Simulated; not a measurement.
# CoAs, PBE: a self-consistent calculation at fixed positions

Program: an electronic-structure code (development build), plane waves with its own PAW datasets. The cell is a known structure type with other elements put in, then strained and with its atoms displaced. It was generated, and needn't be a real material.

## Input

Lengths are in Å, energies in eV and positions fractional. Keys for the starting density, mixing and convergence are left out.

```yaml
crystal:
  lattice:
    - [-0.006747, 2.792003, 2.783636]
    - [2.786757, -0.010038, 2.786926]
    - [2.782663, 2.7912, -0.005944]
  atoms:
    - { symbol: Co, position: [0.991705, 0.967005, 0.014889] }
    - { symbol: As, position: [0.233186, 0.286735, 0.221425] }
kpoints:
  mp_grid: { grid: [6, 6, 6], shift: [0.0, 0.5, 0.0] }
magnetization:
  spin_polarized: false
scf:
  occupations: { method: fermi_dirac }
  lower_state_search: "off"
hamiltonian:
  pseudopotentials: { kind: paw }
  xc: pbe
basis:
  ecutwfc: 420
```

## Result

- Free energy: -9981.5104 eV per cell, -4990.7552 eV per atom (its zero depends on the PAW datasets)
- Energy extrapolated to zero smearing: -9981.4770 eV per cell
- Valence electrons: 32
- k-points at the start of the run: 108
- Spin: not polarised

Electrons near each atom are the smooth valence density's integral over a sphere (radii in Å: Co 1.39, As 1.40). The spheres may overlap, only waves up to 11 Å⁻¹ are summed, and the values aren't ionic charges.

| Atom | Electrons |
|---|---|
| Co 1 | 16.53 |
| As 2 | 14.08 |

Long-wave Fourier components of the smooth valence density, as the integral over the cell of the density times exp(-iG·r), in electrons:

| h k l | d, Å | Re | Im |
|---|---|---|---|
| 0 1 0 | 3.229 | 10.3 | -7.47 |
| 1 0 0 | 3.224 | 14.1 | -9.74 |
| 0 0 1 | 3.223 | 14.8 | -11.5 |
| 1 1 1 | 3.214 | 12.2 | 12.6 |
| 1 0 1 | 2.797 | 2.95 | -3.21 |
| 1 1 0 | 2.788 | 2.24 | 4.31 |
| 0 1 1 | 2.788 | 2.51 | 1.88 |
| 1 -1 0 | 1.978 | 16.0 | 0.85 |
| 0 1 -1 | 1.978 | 15.5 | 0.00 |
| 1 0 -1 | 1.972 | 16.4 | 0.85 |
| 2 1 1 | 1.971 | 16.2 | 3.17 |
| 1 1 2 | 1.971 | 16.3 | 2.32 |
| 1 2 1 | 1.971 | 15.7 | 2.22 |
| 1 -1 1 | 1.689 | 10.8 | -7.11 |

This state isn't known to be the ground state. Spin polarisation was switched off, and a magnetic state may lie much lower.
